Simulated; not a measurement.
# O7Ca3Mn2, r2SCAN: a self-consistent calculation at fixed positions

Program: an electronic-structure code (development build), plane waves with its own PAW datasets. The cell is a slab in vacuum. It was generated, and needn't be a real material.

## Input

Lengths are in Å, energies in eV and positions fractional. Keys for the starting density, mixing and convergence are left out.

```yaml
crystal:
  lattice:
    - [9.855111, 0.0, 0.0]
    - [0.584227, 3.697199, 0.0]
    - [0.0, 0.0, 13.317961]
  atoms:
    - { symbol: O, position: [0.033308, 0.978547, 0.095866] }
    - { symbol: Ca, position: [0.4177, 0.25276, 0.188461] }
    - { symbol: Ca, position: [0.619485, 0.719042, 0.007291] }
    - { symbol: O, position: [0.854388, 0.550025, 0.128085] }
    - { symbol: O, position: [0.891074, 0.002778, 0.257945] }
    - { symbol: O, position: [0.198296, 0.369212, 0.073112] }
    - { symbol: O, position: [0.226092, 0.840005, 0.207878] }
    - { symbol: Mn, position: [0.827914, 0.059898, 0.121947] }
    - { symbol: Mn, position: [0.23568, 0.866216, 0.073507] }
    - { symbol: O, position: [0.642269, 0.147021, 0.15501] }
    - { symbol: O, position: [0.427948, 0.76962, 0.042867] }
    - { symbol: Ca, position: [0.050266, 0.399227, 0.232152] }
kpoints:
  mp_grid: { grid: [2, 5, 1], shift: [0.5, 0.0, 0.0] }
magnetization:
  spin_polarized: false
scf:
  occupations: { method: fermi_dirac }
  lower_state_search: "off"
hamiltonian:
  pseudopotentials: { kind: paw }
  xc: r2scan
basis:
  ecutwfc: 500
```

## Result

- Free energy: -17252.8162 eV per cell, -1437.7347 eV per atom (its zero depends on the PAW datasets)
- Energy extrapolated to zero smearing: -17252.5553 eV per cell
- Valence electrons: 102
- k-points at the start of the run: 5
- Spin: not polarised

Electrons near each atom are the smooth valence density's integral over a sphere (radii in Å: O 0.95, Ca 1.40, Mn 1.40). The spheres may overlap, only waves up to 11 Å⁻¹ are summed, and the values aren't ionic charges.

| Atom | Electrons |
|---|---|
| O 1 | 5.57 |
| Ca 2 | 8.42 |
| Ca 3 | 8.75 |
| O 4 | 5.64 |
| O 5 | 5.54 |
| O 6 | 5.64 |
| O 7 | 5.67 |
| Mn 8 | 15.40 |
| Mn 9 | 15.55 |
| O 10 | 5.62 |
| O 11 | 5.71 |
| Ca 12 | 8.47 |

Long-wave Fourier components of the smooth valence density, as its integral over the cell times exp(-iG·r), in electrons:

| h k l | d, Å | Re | Im |
|---|---|---|---|
| 0 0 1 | 13.318 | 62.7 | -64.1 |
| 1 0 0 | 9.734 | 10.0 | -4.93 |
| 1 0 1 | 7.859 | -3.26 | -17.8 |
| 1 0 -1 | 7.859 | 1.71 | 9.54 |
| 0 0 2 | 6.659 | 0.26 | -59.7 |
| 1 0 2 | 5.496 | -15.5 | -10.4 |
| 1 0 -2 | 5.496 | -9.68 | 4.07 |
| 2 0 0 | 4.867 | -11.7 | 5.34 |
| 2 0 1 | 4.571 | -3.72 | 4.56 |
| 2 0 -1 | 4.571 | -21.3 | -5.78 |
| 0 0 3 | 4.439 | -16.5 | -22.5 |
| 1 0 3 | 4.039 | -11.5 | -5.94 |
| 1 0 -3 | 4.039 | -5.18 | -5.16 |
| 2 0 2 | 3.929 | -1.49 | 5.11 |

This state isn't known to be the ground state.
